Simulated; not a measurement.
# GeIn, a composed functional: a self-consistent calculation at fixed positions

Program: an electronic-structure code (development build), plane waves with its own PAW datasets. The cell is a known structure type with other elements put in, at an estimated volume. It was generated, and needn't be a real material.

## Input

Lengths are in Å, energies in eV and positions fractional. Keys for the starting density, mixing and convergence are left out.

```yaml
crystal:
  lattice:
    - [0.0, 2.963826, 2.963826]
    - [2.963826, 0.0, 2.963826]
    - [2.963826, 2.963826, 0.0]
  atoms:
    - { symbol: Ge, position: [0.0, 0.0, 0.0] }
    - { symbol: In, position: [0.25, 0.25, 0.25] }
kpoints:
  mp_grid: { grid: [5, 5, 5], shift: [0.0, 0.0, 0.0] }
magnetization:
  spin_polarized: false
scf:
  occupations: { method: fermi_dirac, width: 0.1092 }
  lower_state_search: "off"
hamiltonian:
  pseudopotentials: { kind: paw }
  xc:
    exchange: { pbe: { weight: 1.0, kappa: 0.691, mu: 0.1595 } }
    correlation: pbe
basis:
  ecutwfc: 420
```

## Result

- Free energy: -9810.1651 eV per cell, -4905.0825 eV per atom (its zero depends on the PAW datasets)
- Energy extrapolated to zero smearing: -9810.1459 eV per cell
- Valence electrons: 27
- k-points at the start of the run: 10
- Spin: not polarised

Electrons near each atom are the smooth valence density's integral over a sphere (radii in Å: Ge 1.40, In 1.40). The spheres may overlap, only waves up to 11 Å⁻¹ are summed, and the values aren't ionic charges.

| Atom | Electrons |
|---|---|
| Ge 1 | 13.09 |
| In 2 | 11.75 |

Long-wave Fourier components of the smooth valence density, as its integral over the cell times exp(-iG·r), in electrons:

| h k l | d, Å | Re | Im |
|---|---|---|---|
| 0 0 1 | 3.422 | 10.4 | -8.36 |
| 0 1 0 | 3.422 | 10.4 | -8.36 |
| 1 0 0 | 3.422 | 10.4 | -8.36 |
| 1 1 1 | 3.422 | 10.4 | 8.36 |
| 0 1 1 | 2.964 | 2.13 | 0.00 |
| 1 0 1 | 2.964 | 2.13 | 0.00 |
| 1 1 0 | 2.964 | 2.13 | 0.00 |
| 1 2 1 | 2.096 | 12.6 | 0.00 |
| 2 1 1 | 2.096 | 12.6 | 0.00 |
| 0 1 -1 | 2.096 | 12.6 | 0.00 |
| 1 0 -1 | 2.096 | 12.6 | 0.00 |
| 1 1 2 | 2.096 | 12.6 | 0.00 |
| 1 -1 0 | 2.096 | 12.6 | 0.00 |
| 1 1 -1 | 1.787 | 6.59 | -3.92 |

This state isn't known to be the ground state.
